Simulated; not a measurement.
# Pd3Y, a composed functional: a self-consistent calculation at fixed positions

Program: an electronic-structure code (development build), plane waves with its own PAW datasets. The cell is a known structure type with other elements put in, at an estimated volume. It was generated, and needn't be a real material.

## Input

Lengths are in Å, energies in eV and positions fractional. Keys for the starting density, mixing and convergence are left out.

```yaml
crystal:
  lattice:
    - [3.91387862, 0.0, 0.0]
    - [0.0, 3.91387862, 0.0]
    - [0.0, 0.0, 3.91387862]
  atoms:
    - { symbol: Pd, position: [0.0, 0.5, 0.5] }
    - { symbol: Pd, position: [0.5, 0.0, 0.5] }
    - { symbol: Pd, position: [0.5, 0.5, 0.0] }
    - { symbol: "Y", position: [0.0, 0.0, 0.0] }
kpoints:
  mp_grid: { grid: [5, 5, 5], shift: [0.5, 0.5, 0.5] }
magnetization:
  spin_polarized: false
scf:
  occupations: { method: fermi_dirac }
  lower_state_search: "off"
hamiltonian:
  pseudopotentials: { kind: paw }
  xc:
    exchange: { pbe: { weight: 1.0, kappa: 0.861, mu: 0.1543 } }
    correlation: { pbe: { weight: 1.0, beta: 0.0653 } }
basis:
  ecutwfc: 420
```

## Result

- Free energy: -24582.5855 eV per cell, -6145.6464 eV per atom (its zero depends on the PAW datasets)
- Energy extrapolated to zero smearing: -24582.5474 eV per cell
- Valence electrons: 65
- k-points at the start of the run: 10
- Spin: not polarised

Electrons near each atom are the smooth valence density's integral over a sphere (radii in Å: Pd 1.40, Y 1.40). The spheres may overlap, only waves up to 11 Å⁻¹ are summed, and the values aren't ionic charges.

| Atom | Electrons |
|---|---|
| Pd 1 | 17.58 |
| Pd 2 | 17.58 |
| Pd 3 | 17.58 |
| Y 4 | 9.35 |

Long-wave Fourier components of the smooth valence density, as its integral over the cell times exp(-iG·r), in electrons:

| h k l | d, Å | Re | Im |
|---|---|---|---|
| 0 0 1 | 3.914 | -6.95 | 0.00 |
| 0 1 0 | 3.914 | -6.95 | 0.00 |
| 1 0 0 | 3.914 | -6.95 | 0.00 |
| 0 1 1 | 2.768 | -6.09 | 0.00 |
| 0 1 -1 | 2.768 | -6.09 | 0.00 |
| 1 0 1 | 2.768 | -6.09 | 0.00 |
| 1 0 -1 | 2.768 | -6.09 | 0.00 |
| 1 1 0 | 2.768 | -6.09 | 0.00 |
| 1 -1 0 | 2.768 | -6.09 | 0.00 |
| 1 1 1 | 2.260 | 29.7 | 0.00 |
| 1 1 -1 | 2.260 | 29.7 | 0.00 |
| 1 -1 1 | 2.260 | 29.7 | 0.00 |
| 1 -1 -1 | 2.260 | 29.7 | 0.00 |
| 0 0 2 | 1.957 | 24.1 | 0.00 |

This state isn't known to be the ground state.
